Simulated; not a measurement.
# SnMnF5, PBE +U: a self-consistent calculation at fixed positions

Program: an electronic-structure code (development build), plane waves with its own PAW datasets. The cell is a crystal's, with a point defect. It was generated, and needn't be a real material.

## Input

Lengths are in Å, energies in eV and positions fractional. Keys for the starting density, mixing and convergence are left out.

```yaml
crystal:
  lattice:
    - [2.813511, 4.887904, 0.059041]
    - [-2.603638, 4.766733, -0.022153]
    - [0.000761, -3.199663, 4.608279]
  atoms:
    - { symbol: Sn, position: [0.060565, 0.979379, 0.008389] }
    - { symbol: Mn, position: [0.525176, 0.49144, 0.484535] }
    - { symbol: F, position: [0.383461, 0.808965, 0.172974] }
    - { symbol: F, position: [0.025088, 0.381429, 0.213117] }
    - { symbol: F, position: [0.783908, 0.017342, 0.225006] }
    - { symbol: F, position: [0.958012, 0.548881, 0.715963] }
    - { symbol: F, position: [0.213959, 0.981158, 0.749034] }
kpoints:
  mp_grid: { grid: [4, 4, 4], shift: [0.5, 0.5, 0.0] }
magnetization:
  spin_polarized: true
scf:
  occupations: { method: fermi_dirac }
hamiltonian:
  pseudopotentials: { kind: paw }
  xc: pbe
  hubbard:
    projectors: all-electron-ortho-atomic
    sites: [{ species: Mn, l: d, u: 4.71, j: 0.51 }]
basis:
  ecutwfc: 420
```

## Result

- Free energy: -13960.5209 eV per cell, -1994.3601 eV per atom (its zero depends on the PAW datasets)
- Energy extrapolated to zero smearing: -13960.4887 eV per cell
- Valence electrons: 64
- k-points at the start of the run: 32
- Spin: collinear
- Total spin moment of the cell: about 5.0 μB

Electrons near each atom are the smooth valence density's integral over a sphere (radii in Å: Sn 1.40, Mn 1.40, F 0.96). The spheres may overlap, only waves up to 11 Å⁻¹ are summed, and the values aren't ionic charges. The spin moments are the program's own, from other spheres that don't overlap.

| Atom | Electrons | Spin moment, μB |
|---|---|---|
| Sn 1 | 13.93 | 0.00 |
| Mn 2 | 13.38 | 4.40 |
| F 3 | 7.03 | 0.01 |
| F 4 | 6.76 | 0.00 |
| F 5 | 6.63 | 0.01 |
| F 6 | 6.64 | 0.01 |
| F 7 | 6.69 | 0.00 |

Eigenvalues of the Hubbard occupation matrices (spin up; spin down):

- Mn 2 3d: 0.99 1.00 1.00 1.00 1.00; 0.01 0.01 0.01 0.03 0.05

Long-wave Fourier components of the smooth valence density, as its integral over the cell times exp(-iG·r), in electrons:

| h k l | d, Å | Re | Im |
|---|---|---|---|
| 0 0 1 | 4.619 | 2.37 | -7.18 |
| 1 0 0 | 4.588 | 8.34 | -5.36 |
| 1 1 -1 | 4.546 | -3.30 | 0.67 |
| 0 1 0 | 4.365 | 2.38 | 4.22 |
| 1 1 0 | 3.971 | 15.7 | -12.4 |
| 1 0 -1 | 3.897 | 12.5 | -11.5 |
| 0 1 -1 | 3.892 | 25.3 | 5.59 |
| 1 0 1 | 2.852 | 20.4 | -1.57 |
| 2 1 -1 | 2.819 | 6.10 | -10.2 |
| 1 1 -2 | 2.805 | 25.1 | -0.66 |
| 0 1 1 | 2.745 | 17.0 | 0.34 |
| 1 2 -1 | 2.713 | 3.14 | 1.19 |
| 1 -1 0 | 2.706 | 4.79 | -1.99 |
| 2 1 0 | 2.430 | -24.7 | -2.58 |

This state isn't known to be the ground state.
